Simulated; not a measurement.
# Br6Pr2, RPBE: a self-consistent calculation at fixed positions

Program: an electronic-structure code (development build), plane waves with its own PAW datasets. The cell is strained, with displaced atoms. It was generated, and needn't be a real material.

## Input

Lengths are in Å, energies in eV and positions fractional. Keys for the starting density, mixing and convergence are left out.

```yaml
crystal:
  lattice:
    - [3.955571, 6.808822, 0.001195]
    - [-3.976027, 6.820632, 0.000935]
    - [0.000145, 0.000685, 4.406179]
  atoms:
    - { symbol: Br, position: [0.297865, 0.099146, 0.222021] }
    - { symbol: Br, position: [0.933418, 0.34911, 0.730662] }
    - { symbol: Br, position: [0.633596, 0.273863, 0.290067] }
    - { symbol: Br, position: [0.706328, 0.915186, 0.68751] }
    - { symbol: Br, position: [0.101597, 0.595762, 0.201316] }
    - { symbol: Br, position: [0.424278, 0.6792, 0.742686] }
    - { symbol: Pr, position: [0.653323, 0.678693, 0.330958] }
    - { symbol: Pr, position: [0.325534, 0.331697, 0.748995] }
kpoints:
  mp_grid: { grid: [3, 3, 4], shift: [0.5, 0.5, 0.0] }
magnetization:
  spin_polarized: false
scf:
  occupations: { method: fermi_dirac }
  lower_state_search: "off"
hamiltonian:
  pseudopotentials: { kind: paw }
  xc: rpbe
basis:
  ecutwfc: 420
```

## Result

- Free energy: -30637.7545 eV per cell, -3829.7193 eV per atom (its zero depends on the PAW datasets)
- Energy extrapolated to zero smearing: -30637.2211 eV per cell
- Valence electrons: 68
- k-points at the start of the run: 19
- Spin: not polarised

Electrons near each atom are the smooth valence density's integral over a sphere (radii in Å: Br 1.40, Pr 1.40). The spheres may overlap, only waves up to 11 Å⁻¹ are summed, and the values aren't ionic charges.

| Atom | Electrons |
|---|---|
| Br 1 | 6.17 |
| Br 2 | 6.12 |
| Br 3 | 6.12 |
| Br 4 | 6.19 |
| Br 5 | 6.16 |
| Br 6 | 6.24 |
| Pr 7 | 10.45 |
| Pr 8 | 10.35 |

Long-wave Fourier components of the smooth valence density, as its integral over the cell times exp(-iG·r), in electrons:

| h k l | d, Å | Re | Im |
|---|---|---|---|
| 0 1 0 | 6.864 | -11.6 | -2.20 |
| 1 0 0 | 6.846 | -13.2 | -0.07 |
| 1 1 0 | 6.815 | -13.5 | -0.39 |
| 0 0 1 | 4.406 | -5.69 | 1.04 |
| 1 -1 0 | 3.966 | 6.91 | 4.85 |
| 1 2 0 | 3.947 | 5.55 | 0.21 |
| 2 1 0 | 3.937 | 5.74 | 3.48 |
| 0 1 1 | 3.708 | 5.97 | -3.64 |
| 0 1 -1 | 3.708 | -5.31 | -1.33 |
| 1 0 1 | 3.705 | 8.65 | -6.46 |
| 1 0 -1 | 3.705 | -1.37 | -6.69 |
| 1 1 1 | 3.701 | -3.21 | 2.69 |
| 1 1 -1 | 3.700 | 5.30 | 2.87 |
| 0 2 0 | 3.432 | -10.2 | -1.30 |

This state isn't known to be the ground state.
